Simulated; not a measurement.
# NbRh3, PBE: a self-consistent calculation at fixed positions

Program: an electronic-structure code (development build), plane waves with its own PAW datasets. The cell is strained, with displaced atoms. It was generated, and needn't be a real material.

## Input

Lengths are in Å, energies in eV and positions fractional. Keys for the starting density, mixing and convergence are left out.

```yaml
crystal:
  lattice:
    - [3.871997, -0.001728, 0.008487]
    - [-0.001728, 3.874704, 0.002568]
    - [0.008487, 0.002568, 3.854488]
  atoms:
    - { symbol: Nb, position: [0.966976, 0.009256, 0.041196] }
    - { symbol: Rh, position: [0.000234, 0.515064, 0.478665] }
    - { symbol: Rh, position: [0.516955, 0.032037, 0.494979] }
    - { symbol: Rh, position: [0.496119, 0.476921, 0.022366] }
kpoints:
  mp_grid: { grid: [5, 5, 5], shift: [0.5, 0.5, 0.5] }
magnetization:
  spin_polarized: false
scf:
  occupations: { method: fermi_dirac }
  lower_state_search: "off"
hamiltonian:
  pseudopotentials: { kind: paw }
  xc: pbe
basis:
  ecutwfc: 420
```

## Result

- Free energy: -23762.5079 eV per cell, -5940.6270 eV per atom (its zero depends on the PAW datasets)
- Energy extrapolated to zero smearing: -23762.4584 eV per cell
- Valence electrons: 64
- k-points at the start of the run: 63
- Spin: not polarised

Electrons near each atom are the smooth valence density's integral over a sphere (radii in Å: Nb 1.40, Rh 1.40). The spheres may overlap, only waves up to 11 Å⁻¹ are summed, and the values aren't ionic charges.

| Atom | Electrons |
|---|---|
| Nb 1 | 11.62 |
| Rh 2 | 16.56 |
| Rh 3 | 16.59 |
| Rh 4 | 16.57 |

Long-wave Fourier components of the smooth valence density, as its integral over the cell times exp(-iG·r), in electrons:

| h k l | d, Å | Re | Im |
|---|---|---|---|
| 0 1 0 | 3.875 | -4.27 | -3.69 |
| 1 0 0 | 3.872 | -4.29 | 2.82 |
| 0 0 1 | 3.854 | -4.47 | -6.11 |
| 1 -1 0 | 2.740 | -4.00 | -1.42 |
| 1 0 1 | 2.738 | -3.68 | -1.24 |
| 1 1 0 | 2.738 | -3.49 | 6.52 |
| 0 1 1 | 2.735 | -3.97 | 0.06 |
| 0 1 -1 | 2.731 | -3.50 | -1.52 |
| 1 0 -1 | 2.726 | -4.31 | 1.12 |
| 1 1 1 | 2.236 | 27.5 | -2.09 |
| 1 -1 1 | 2.236 | 27.3 | 0.75 |
| 1 -1 -1 | 2.231 | 27.1 | 2.55 |
| 1 1 -1 | 2.228 | 26.3 | -0.22 |
| 0 2 0 | 1.937 | 21.5 | -2.26 |

This state isn't known to be the ground state.
